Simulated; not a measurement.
# SiCaO4Li2, PBE0: a self-consistent calculation at fixed positions

Program: an electronic-structure code (development build), plane waves with its own PAW datasets. The cell is strained, with displaced atoms. It was generated, and needn't be a real material. It carries a charge of -1 e.

## Input

Lengths are in Å, energies in eV and positions fractional. Keys for the starting density, mixing and convergence are left out.

```yaml
crystal:
  lattice:
    - [-2.467661, 2.497016, 3.214521]
    - [2.479318, -2.508615, 3.232616]
    - [2.480211, 2.521165, -3.223546]
  atoms:
    - { symbol: Si, position: [0.983693, 0.976256, 0.972373] }
    - { symbol: Ca, position: [0.536754, 0.525452, 0.036796] }
    - { symbol: O, position: [0.361942, 0.349004, 0.391651] }
    - { symbol: O, position: [0.662422, 0.047409, 0.987364] }
    - { symbol: O, position: [0.949386, 0.931171, 0.612927] }
    - { symbol: O, position: [0.029139, 0.655303, 0.019932] }
    - { symbol: Li, position: [0.737698, 0.26277, 0.513545] }
    - { symbol: Li, position: [0.212127, 0.739447, 0.487088] }
kpoints:
  mp_grid: { grid: [3, 3, 3], shift: [0, 0, 0] }
magnetization:
  spin_polarized: false
scf:
  occupations: { method: fermi_dirac }
hamiltonian:
  pseudopotentials: { kind: paw }
  xc: pbe0
total_charge: -1
basis:
  ecutwfc: 420
```

## Result

The hybrid ran on the mesh above. Its free energy and density were then corrected to a 5×5×5 mesh, by adding the change that a PBE run showed between the two meshes.

- Free energy: -5131.7683 eV per cell, -641.4710 eV per atom (its zero depends on the PAW datasets)
- Valence electrons: 45
- k-points at the start of the run: 14
- Spin: not polarised

Electrons near each atom are the smooth valence density's integral over a sphere (radii in Å: Si 1.40, Ca 1.40, O 0.95, Li 1.40). The spheres may overlap, only waves up to 11 Å⁻¹ are summed, and the values aren't ionic charges.

| Atom | Electrons |
|---|---|
| Si 1 | 6.99 |
| Ca 2 | 8.78 |
| O 3 | 5.82 |
| O 4 | 5.91 |
| O 5 | 6.00 |
| O 6 | 5.91 |
| Li 7 | 4.17 |
| Li 8 | 4.52 |

Long-wave Fourier components of the smooth valence density, as the integral over the cell of the density times exp(-iG·r), in electrons:

| h k l | d, Å | Re | Im |
|---|---|---|---|
| 0 1 -1 | 3.967 | -0.85 | -1.86 |
| 1 0 0 | 3.953 | -0.66 | 2.92 |
| 0 1 0 | 3.938 | -1.78 | 2.09 |
| 1 0 -1 | 3.924 | 0.02 | 0.74 |
| 0 0 1 | 3.536 | 5.67 | -1.33 |
| 1 -1 0 | 3.519 | 6.30 | -2.41 |
| 1 1 -1 | 3.224 | -2.56 | -1.75 |
| 1 -1 1 | 2.509 | -3.97 | -0.20 |
| 1 -1 -1 | 2.480 | -2.71 | 1.41 |
| 0 2 -1 | 2.383 | 8.96 | -13.9 |
| 1 1 0 | 2.382 | 7.25 | 12.4 |
| 1 1 -2 | 2.382 | 6.69 | 12.4 |
| 2 0 -1 | 2.371 | 6.83 | -11.1 |
| 0 1 -2 | 2.120 | -6.76 | 4.10 |

This state isn't known to be the ground state.
